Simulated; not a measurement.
# SbNaF6, PBE: a self-consistent calculation at fixed positions

Program: an electronic-structure code (development build), plane waves with its own PAW datasets. The cell is strained, with displaced atoms. It was generated, and needn't be a real material.

## Input

Lengths are in Å, energies in eV and positions fractional. Keys for the starting density, mixing and convergence are left out.

```yaml
crystal:
  lattice:
    - [-0.009392, 3.885055, 3.930167]
    - [3.981498, -0.045039, 3.965814]
    - [3.97169, 3.910893, -0.035231]
  atoms:
    - { symbol: Sb, position: [0.00874, 0.950307, 0.98733] }
    - { symbol: Na, position: [0.491728, 0.469269, 0.543335] }
    - { symbol: F, position: [0.784559, 0.221534, 0.208059] }
    - { symbol: F, position: [0.237129, 0.755227, 0.233622] }
    - { symbol: F, position: [0.226087, 0.785912, 0.762616] }
    - { symbol: F, position: [0.800098, 0.199377, 0.766456] }
    - { symbol: F, position: [0.228101, 0.245396, 0.777558] }
    - { symbol: F, position: [0.751578, 0.786027, 0.22264] }
kpoints:
  mp_grid: { grid: [4, 4, 4], shift: [0.5, 0.0, 0.0] }
magnetization:
  spin_polarized: false
scf:
  occupations: { method: fermi_dirac }
  lower_state_search: "off"
hamiltonian:
  pseudopotentials: { kind: paw }
  xc: pbe
basis:
  ecutwfc: 420
```

## Result

- Free energy: -12819.2578 eV per cell, -1602.4072 eV per atom (its zero depends on the PAW datasets)
- Energy extrapolated to zero smearing: -12819.2578 eV per cell
- Valence electrons: 66
- k-points at the start of the run: 32
- Spin: not polarised

Electrons near each atom are the smooth valence density's integral over a sphere (radii in Å: Sb 1.40, Na 1.40, F 0.96). The spheres may overlap, only waves up to 11 Å⁻¹ are summed, and the values aren't ionic charges.

| Atom | Electrons |
|---|---|
| Sb 1 | 16.50 |
| Na 2 | 8.76 |
| F 3 | 6.74 |
| F 4 | 6.77 |
| F 5 | 7.07 |
| F 6 | 6.92 |
| F 7 | 6.74 |
| F 8 | 6.90 |

Long-wave Fourier components of the smooth valence density, as its integral over the cell times exp(-iG·r), in electrons:

| h k l | d, Å | Re | Im |
|---|---|---|---|
| 0 1 0 | 4.603 | 9.53 | 1.80 |
| 0 0 1 | 4.587 | 9.42 | 3.06 |
| 1 0 0 | 4.547 | 9.22 | -1.30 |
| 1 1 1 | 4.533 | 7.22 | 3.67 |
| 0 1 1 | 3.981 | 29.9 | 3.05 |
| 1 1 0 | 3.965 | 29.5 | 4.43 |
| 1 0 1 | 3.920 | 30.2 | 1.52 |
| 0 1 -1 | 2.813 | 4.19 | 3.17 |
| 1 2 1 | 2.809 | 3.22 | 9.18 |
| 1 0 -1 | 2.809 | 4.65 | 0.33 |
| 1 -1 0 | 2.800 | 5.23 | 0.45 |
| 1 1 2 | 2.787 | 4.05 | -0.48 |
| 2 1 1 | 2.763 | 4.40 | 3.10 |
| 0 2 1 | 2.404 | -2.63 | 4.29 |

This state isn't known to be the ground state.
